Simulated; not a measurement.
# Pd10B4, a composed functional: a self-consistent calculation at fixed positions

Program: an electronic-structure code (development build), plane waves with its own PAW datasets. The cell is strained, with displaced atoms. It was generated, and needn't be a real material.

## Input

Lengths are in Å, energies in eV and positions fractional. Keys for the starting density, mixing and convergence are left out.

```yaml
crystal:
  lattice:
    - [0.09452, 4.815607, -0.103906]
    - [6.451036, -2.285819, 0.057181]
    - [0.678474, 0.126788, -5.656845]
  atoms:
    - { symbol: Pd, position: [0.821917, 0.420382, 0.680572] }
    - { symbol: Pd, position: [0.300956, 0.582713, 0.841332] }
    - { symbol: Pd, position: [0.255437, 0.581126, 0.319252] }
    - { symbol: Pd, position: [0.579858, 0.467394, 0.184084] }
    - { symbol: Pd, position: [0.182423, 0.202319, 0.536411] }
    - { symbol: Pd, position: [0.964359, 0.775865, 0.888549] }
    - { symbol: Pd, position: [0.783006, 0.791941, 0.374789] }
    - { symbol: Pd, position: [0.986538, 0.1751, 0.046188] }
    - { symbol: B, position: [0.473091, 0.219173, 0.899855] }
    - { symbol: B, position: [0.140415, 0.742128, 0.585926] }
    - { symbol: B, position: [0.602816, 0.766018, 0.047049] }
    - { symbol: B, position: [0.839944, 0.209917, 0.419974] }
    - { symbol: Pd, position: [0.520558, 0.052148, 0.706801] }
    - { symbol: Pd, position: [0.430687, 0.005666, 0.276364] }
kpoints:
  mp_grid: { grid: [4, 3, 3], shift: [0.0, 0.5, 0.5] }
magnetization:
  spin_polarized: false
scf:
  occupations: { method: cold, width: 0.0402 }
  lower_state_search: "off"
hamiltonian:
  pseudopotentials: { kind: paw }
  xc: { exchange: { rpbe: 0.68, b88: 0.32 }, correlation: pbe }
basis:
  ecutwfc: 420
```

## Result

- Free energy: -70459.8390 eV per cell, -5032.8456 eV per atom (its zero depends on the PAW datasets)
- Energy extrapolated to zero smearing: -70459.8391 eV per cell
- Valence electrons: 192
- k-points at the start of the run: 19
- Spin: not polarised

Electrons near each atom are the smooth valence density's integral over a sphere (radii in Å: Pd 1.40, B 1.15). The spheres may overlap, only waves up to 11 Å⁻¹ are summed, and the values aren't ionic charges.

| Atom | Electrons |
|---|---|
| Pd 1 | 17.78 |
| Pd 2 | 17.76 |
| Pd 3 | 18.04 |
| Pd 4 | 17.97 |
| Pd 5 | 17.80 |
| Pd 6 | 17.85 |
| Pd 7 | 17.58 |
| Pd 8 | 17.29 |
| B 9 | 3.45 |
| B 10 | 3.20 |
| B 11 | 3.32 |
| B 12 | 3.23 |
| Pd 13 | 18.08 |
| Pd 14 | 17.53 |

Long-wave Fourier components of the smooth valence density, as its integral over the cell times exp(-iG·r), in electrons:

| h k l | d, Å | Re | Im |
|---|---|---|---|
| 0 1 0 | 6.450 | -6.60 | 0.92 |
| 0 0 1 | 5.654 | -4.46 | -2.76 |
| 1 0 0 | 4.557 | -2.62 | -6.10 |
| 0 1 1 | 4.522 | 1.41 | 5.60 |
| 1 -1 0 | 4.459 | 0.41 | 2.49 |
| 0 1 -1 | 4.024 | -13.8 | 7.15 |
| 1 0 1 | 3.697 | 5.81 | 18.8 |
| 1 -1 -1 | 3.504 | -4.89 | 24.7 |
| 1 -1 1 | 3.498 | 13.8 | -17.6 |
| 1 0 -1 | 3.415 | 8.49 | -11.6 |
| 1 1 0 | 3.260 | -7.93 | 3.54 |
| 0 2 0 | 3.225 | 7.19 | -22.2 |
| 1 -2 0 | 3.154 | -10.1 | -13.9 |
| 1 1 1 | 2.979 | 22.7 | 1.54 |

This state isn't known to be the ground state.
